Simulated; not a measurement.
# Tl4S4, a composed functional: a self-consistent calculation at fixed positions

Program: an electronic-structure code (development build), plane waves with its own PAW datasets. The cell is a known structure type with other elements put in, at an estimated volume, with no exact symmetry. It was generated, and needn't be a real material.

## Input

Lengths are in Å, energies in eV and positions fractional. Keys for the starting density, mixing and convergence are left out.

```yaml
crystal:
  lattice:
    - [-4.19975597, 4.16918777, 3.36754009]
    - [4.13708763, -4.12985736, 3.2507524]
    - [3.94876631, 3.87886771, -3.32250733]
  atoms:
    - { symbol: Tl, position: [0.761723, 0.257491, 0.496744] }
    - { symbol: Tl, position: [0.249008, 0.752782, 0.501047] }
    - { symbol: Tl, position: [0.259358, 0.242769, 0.031106] }
    - { symbol: Tl, position: [0.7648, 0.768148, 0.012525] }
    - { symbol: S, position: [0.671612, 0.167933, 0.872459] }
    - { symbol: S, position: [0.162309, 0.287805, 0.500802] }
    - { symbol: S, position: [0.30738, 0.791448, 0.137342] }
    - { symbol: S, position: [0.811814, 0.662635, 0.506947] }
kpoints:
  mp_grid: { grid: [4, 4, 3], shift: [0.5, 0.0, 0.0] }
magnetization:
  spin_polarized: false
scf:
  occupations: { method: fermi_dirac, width: 0.0351 }
  lower_state_search: "off"
hamiltonian:
  pseudopotentials: { kind: paw }
  xc:
    exchange: { pbe: { weight: 1.0, kappa: 0.785, mu: 0.1491 } }
    correlation: pbe
basis:
  ecutwfc: 420
```

## Result

- Free energy: -48848.2466 eV per cell, -6106.0308 eV per atom (its zero depends on the PAW datasets)
- Energy extrapolated to zero smearing: -48848.2466 eV per cell
- Valence electrons: 76
- k-points at the start of the run: 24
- Spin: not polarised

Electrons near each atom are the smooth valence density's integral over a sphere (radii in Å: Tl 1.40, S 1.32). The spheres may overlap, only waves up to 11 Å⁻¹ are summed, and the values aren't ionic charges.

| Atom | Electrons |
|---|---|
| Tl 1 | 11.25 |
| Tl 2 | 11.25 |
| Tl 3 | 11.14 |
| Tl 4 | 11.15 |
| S 5 | 5.12 |
| S 6 | 5.11 |
| S 7 | 5.14 |
| S 8 | 5.14 |

Long-wave Fourier components of the smooth valence density, as its integral over the cell times exp(-iG·r), in electrons:

| h k l | d, Å | Re | Im |
|---|---|---|---|
| 1 -1 0 | 5.881 | -3.39 | -0.71 |
| 0 0 1 | 5.527 | -3.24 | -2.93 |
| 1 0 -1 | 5.163 | 0.08 | 0.09 |
| 1 0 0 | 5.135 | 1.50 | 0.04 |
| 0 1 -1 | 5.082 | 3.05 | 0.30 |
| 0 1 0 | 5.074 | 1.29 | -0.17 |
| 1 -1 -1 | 4.037 | 24.9 | 1.93 |
| 1 -1 1 | 4.018 | 25.3 | -2.12 |
| 1 1 -1 | 3.309 | -18.1 | 3.63 |
| 2 -1 -1 | 3.259 | -6.59 | -0.28 |
| 2 -1 0 | 3.247 | 6.84 | 0.16 |
| 1 -2 0 | 3.201 | -5.44 | 1.64 |
| 1 -2 1 | 3.198 | 10.9 | -2.42 |
| 1 0 -2 | 3.122 | 10.4 | 1.31 |

This state isn't known to be the ground state.
